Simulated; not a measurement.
# Ir12Hf4, PBE: a self-consistent calculation at fixed positions

Program: an electronic-structure code (development build), plane waves with its own PAW datasets. The cell is a slab in vacuum. It was generated, and needn't be a real material.

## Input

Lengths are in Å, energies in eV and positions fractional. Keys for the starting density, mixing and convergence are left out.

```yaml
crystal:
  lattice:
    - [3.865806, 0.0, 0.0]
    - [-0.044207, 3.858767, 0.0]
    - [0.0, 0.0, 30.70153828]
  atoms:
    - { symbol: Ir, position: [0.518166, 0.51017, 0.27685909] }
    - { symbol: Ir, position: [0.48737, 0.52251, 0.40542018] }
    - { symbol: Ir, position: [0.486786, 0.53002, 0.53221103] }
    - { symbol: Ir, position: [0.489055, 0.508213, 0.65679353] }
    - { symbol: Ir, position: [0.997872, 0.50448, 0.34064764] }
    - { symbol: Ir, position: [0.960554, 0.527664, 0.46644985] }
    - { symbol: Ir, position: [0.987797, 0.520107, 0.59658113] }
    - { symbol: Ir, position: [0.977576, 0.53432, 0.72217476] }
    - { symbol: Ir, position: [0.514291, 0.003481, 0.34365698] }
    - { symbol: Ir, position: [0.448344, 0.010444, 0.46941809] }
    - { symbol: Ir, position: [0.466703, 0.007789, 0.59877708] }
    - { symbol: Ir, position: [0.480171, 0.033344, 0.72314091] }
    - { symbol: Hf, position: [0.002924, 0.992694, 0.2785169] }
    - { symbol: Hf, position: [0.981071, 0.013384, 0.40324363] }
    - { symbol: Hf, position: [0.987587, 0.00174, 0.53174036] }
    - { symbol: Hf, position: [0.952132, 0.007885, 0.66005487] }
kpoints:
  mp_grid: { grid: [5, 5, 1], shift: [0.5, 0.0, 0.0] }
magnetization:
  spin_polarized: false
scf:
  occupations: { method: gaussian, width: 0.013 }
  lower_state_search: "off"
hamiltonian:
  pseudopotentials: { kind: paw }
  xc: pbe
efield:
  axis: 3
  dipole_correction: true
basis:
  ecutwfc: 420
```

## Result

- Free energy: -206114.1667 eV per cell, -12882.1354 eV per atom (its zero depends on the PAW datasets)
- Energy extrapolated to zero smearing: -206114.1655 eV per cell
- Valence electrons: 308
- k-points at the start of the run: 13
- Spin: not polarised

Electrons near each atom are the smooth valence density's integral over a sphere (radii in Å: Ir 1.40, Hf 1.40). The spheres may overlap, only waves up to 11 Å⁻¹ are summed, and the values aren't ionic charges.

| Atom | Electrons |
|---|---|
| Ir 1 | 16.07 |
| Ir 2 | 16.33 |
| Ir 3 | 16.28 |
| Ir 4 | 16.35 |
| Ir 5 | 16.32 |
| Ir 6 | 16.31 |
| Ir 7 | 16.33 |
| Ir 8 | 15.96 |
| Ir 9 | 16.34 |
| Ir 10 | 16.31 |
| Ir 11 | 16.35 |
| Ir 12 | 15.94 |
| Hf 13 | 24.18 |
| Hf 14 | 24.58 |
| Hf 15 | 24.49 |
| Hf 16 | 24.59 |

Long-wave Fourier components of the smooth valence density, as its integral over the cell times exp(-iG·r), in electrons:

| h k l | d, Å | Re | Im |
|---|---|---|---|
| 0 0 1 | 30.701 | -193 | -4.18 |
| 0 0 2 | 15.351 | -5.90 | -0.06 |
| 0 0 3 | 10.234 | 66.8 | 4.25 |
| 0 0 4 | 7.675 | 2.54 | 1.75 |
| 0 0 5 | 6.140 | -38.3 | -8.52 |
| 0 0 6 | 5.117 | -4.42 | -0.96 |
| 0 0 7 | 4.386 | 26.8 | 22.4 |
| 1 0 0 | 3.866 | 31.1 | 7.14 |
| 0 1 0 | 3.859 | 32.0 | 5.86 |
| 0 0 8 | 3.838 | 9.94 | -31.7 |
| 1 0 1 | 3.835 | -20.5 | -8.23 |
| 1 0 -1 | 3.835 | -18.6 | 1.93 |
| 0 1 1 | 3.829 | -18.9 | -7.64 |
| 0 1 -1 | 3.829 | -21.6 | -0.94 |

This state isn't known to be the ground state.
